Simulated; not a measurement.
# Pb2Ni3Se2, PBEsol: a self-consistent calculation at fixed positions

Program: an electronic-structure code (development build), plane waves with its own PAW datasets. The cell is a known structure type with other elements put in, then strained and with its atoms displaced. It was generated, and needn't be a real material.

## Input

Lengths are in Å, energies in eV and positions fractional. Keys for the starting density, mixing and convergence are left out.

```yaml
crystal:
  lattice:
    - [2.789128, -1.631701, -4.688545]
    - [-0.054538, 3.175608, -4.690899]
    - [2.911786, 1.639543, 4.760885]
  atoms:
    - { symbol: Pb, position: [0.038938, 0.972975, 0.978172] }
    - { symbol: Pb, position: [0.515609, 0.485856, 0.484142] }
    - { symbol: Ni, position: [0.51778, 0.994179, 0.501223] }
    - { symbol: Ni, position: [0.98872, 0.513712, 0.489531] }
    - { symbol: Ni, position: [0.982483, 0.945951, 0.459391] }
    - { symbol: Se, position: [0.234801, 0.283142, 0.819867] }
    - { symbol: Se, position: [0.712198, 0.720946, 0.105889] }
kpoints:
  mp_grid: { grid: [4, 4, 4], shift: [0.5, 0.5, 0.0] }
magnetization:
  spin_polarized: false
scf:
  occupations: { method: fermi_dirac }
  lower_state_search: "off"
hamiltonian:
  pseudopotentials: { kind: paw }
  xc: pbesol
basis:
  ecutwfc: 420
```

## Result

- Free energy: -51774.2954 eV per cell, -7396.3279 eV per atom (its zero depends on the PAW datasets)
- Energy extrapolated to zero smearing: -51774.2290 eV per cell
- Valence electrons: 114
- k-points at the start of the run: 32
- Spin: not polarised

Electrons near each atom are the smooth valence density's integral over a sphere (radii in Å: Pb 1.40, Ni 1.38, Se 1.40). The spheres may overlap, only waves up to 11 Å⁻¹ are summed, and the values aren't ionic charges.

| Atom | Electrons |
|---|---|
| Pb 1 | 11.99 |
| Pb 2 | 12.01 |
| Ni 3 | 17.61 |
| Ni 4 | 17.74 |
| Ni 5 | 18.07 |
| Se 6 | 15.14 |
| Se 7 | 15.33 |

Long-wave Fourier components of the smooth valence density, as its integral over the cell times exp(-iG·r), in electrons:

| h k l | d, Å | Re | Im |
|---|---|---|---|
| 1 1 -1 | 4.712 | 5.40 | -5.66 |
| 0 0 1 | 4.679 | -30.9 | -0.68 |
| 1 0 0 | 4.607 | 13.7 | 2.84 |
| 0 1 0 | 4.535 | 9.67 | 8.08 |
| 0 1 -1 | 4.054 | -18.1 | 1.40 |
| 1 0 -1 | 4.003 | -17.8 | -3.47 |
| 1 1 0 | 3.979 | -21.8 | 3.52 |
| 1 1 -2 | 2.908 | 10.1 | -5.13 |
| 1 0 1 | 2.850 | 15.9 | -2.86 |
| 2 1 -1 | 2.846 | 20.4 | -4.60 |
| 1 2 -1 | 2.830 | 23.1 | -7.28 |
| 0 1 1 | 2.798 | 15.6 | -1.78 |
| 1 -1 0 | 2.792 | 20.1 | -3.51 |
| 0 1 -2 | 2.466 | -3.08 | 9.13 |

This state isn't known to be the ground state.
